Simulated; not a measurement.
# NZnLi, PBE: a self-consistent calculation at fixed positions

Program: an electronic-structure code (development build), plane waves with its own PAW datasets. The cell matches entry 1528616 of the Crystallography Open Database, at 0.989 times its volume per atom.

## Input

Lengths are in Å, energies in eV and positions fractional. Keys for the starting density, mixing and convergence are left out.

```yaml
crystal:
  lattice:
    - [0.0, 2.42907825, 2.42907825]
    - [2.42907825, 0.0, 2.42907825]
    - [2.42907825, 2.42907825, 0.0]
  atoms:
    - { symbol: "N", position: [0.0, 0.0, 0.0] }
    - { symbol: Zn, position: [0.75, 0.75, 0.75] }
    - { symbol: Li, position: [0.25, 0.25, 0.25] }
kpoints:
  mp_grid: { grid: [6, 6, 6], shift: [0.0, 0.0, 0.0] }
magnetization:
  spin_polarized: false
scf:
  occupations: { method: fermi_dirac, width: 0.1429 }
  lower_state_search: "off"
hamiltonian:
  pseudopotentials: { kind: paw }
  xc: pbe
basis:
  ecutwfc: 420
```

## Result

- Free energy: -3908.4838 eV per cell, -1302.8279 eV per atom (its zero depends on the PAW datasets)
- Energy extrapolated to zero smearing: -3908.4827 eV per cell
- Valence electrons: 20
- k-points at the start of the run: 16
- Spin: not polarised

Electrons near each atom are the smooth valence density's integral over a sphere (radii in Å: N 1.02, Zn 1.40, Li 1.40). The spheres may overlap, only waves up to 11 Å⁻¹ are summed, and the values aren't ionic charges.

| Atom | Electrons |
|---|---|
| N 1 | 4.84 |
| Zn 2 | 11.75 |
| Li 3 | 3.82 |

Long-wave Fourier components of the smooth valence density, as its integral over the cell times exp(-iG·r), in electrons:

| h k l | d, Å | Re | Im |
|---|---|---|---|
| 0 0 1 | 2.805 | 3.29 | 6.29 |
| 0 1 0 | 2.805 | 3.29 | 6.29 |
| 1 0 0 | 2.805 | 3.29 | 6.29 |
| 1 1 1 | 2.805 | 3.29 | -6.29 |
| 0 1 1 | 2.429 | -6.32 | 0.00 |
| 1 0 1 | 2.429 | -6.32 | 0.00 |
| 1 1 0 | 2.429 | -6.32 | 0.00 |
| 0 1 -1 | 1.718 | 8.38 | 0.00 |
| 1 0 -1 | 1.718 | 8.38 | 0.00 |
| 1 1 2 | 1.718 | 8.38 | 0.00 |
| 1 -1 0 | 1.718 | 8.38 | 0.00 |
| 1 2 1 | 1.718 | 8.38 | 0.00 |
| 2 1 1 | 1.718 | 8.38 | 0.00 |
| 0 1 2 | 1.465 | 0.90 | -3.53 |

This state isn't known to be the ground state.
